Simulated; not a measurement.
# AlNd, a composed functional: a self-consistent calculation at fixed positions

Program: an electronic-structure code (development build), plane waves with its own PAW datasets. The cell matches entry 9008801 of the Crystallography Open Database, at 0.993 times its volume per atom.

## Input

Lengths are in Å, energies in eV and positions fractional. Keys for the starting density, mixing and convergence are left out.

```yaml
crystal:
  lattice:
    - [3.720676, 0.0, 0.0]
    - [0.0, 3.720676, 0.0]
    - [0.0, 0.0, 3.720676]
  atoms:
    - { symbol: Al, position: [0.0, 0.0, 0.0] }
    - { symbol: Nd, position: [0.5, 0.5, 0.5] }
kpoints:
  mp_grid: { grid: [3, 3, 3], shift: [0, 0, 0] }
magnetization:
  spin_polarized: false
scf:
  occupations: { method: gaussian, width: 0.0889 }
hamiltonian:
  pseudopotentials: { kind: paw }
  xc:
    exchange: pbe
    correlation: pbe
    exx: { coeff: 0.489, omega: 0.248 }
basis:
  ecutwfc: 420
```

## Result

The hybrid ran on the mesh above. Its free energy and density were then corrected to a 5×5×5 mesh, by adding the change that a PBE run showed between the two meshes.

- Free energy: -7871.4074 eV per cell, -3935.7037 eV per atom (its zero depends on the PAW datasets)
- Valence electrons: 17
- Spin: not polarised

Electrons near each atom are the smooth valence density's integral over a sphere (radii in Å: Al 1.40, Nd 1.40). The spheres may overlap, only waves up to 11 Å⁻¹ are summed, and the values aren't ionic charges.

| Atom | Electrons |
|---|---|
| Al 1 | 1.97 |
| Nd 2 | 11.49 |

Long-wave Fourier components of the smooth valence density, as its integral over the cell times exp(-iG·r), in electrons:

| h k l | d, Å | Re | Im |
|---|---|---|---|
| 0 0 1 | 3.721 | -7.12 | 0.00 |
| 0 1 0 | 3.721 | -7.12 | 0.00 |
| 1 0 0 | 3.721 | -7.12 | 0.00 |
| 0 1 1 | 2.631 | 5.59 | 0.00 |
| 0 1 -1 | 2.631 | 5.59 | 0.00 |
| 1 0 1 | 2.631 | 5.59 | 0.00 |
| 1 0 -1 | 2.631 | 5.59 | 0.00 |
| 1 1 0 | 2.631 | 5.59 | 0.00 |
| 1 -1 0 | 2.631 | 5.59 | 0.00 |
| 1 1 1 | 2.148 | -4.12 | 0.00 |
| 1 1 -1 | 2.148 | -4.03 | 0.00 |
| 1 -1 1 | 2.148 | -4.03 | 0.00 |
| 1 -1 -1 | 2.148 | -4.03 | 0.00 |
| 0 0 2 | 1.860 | 2.46 | 0.00 |

A later search on this cell and these settings reached a lower state, so the state above isn't the ground state.
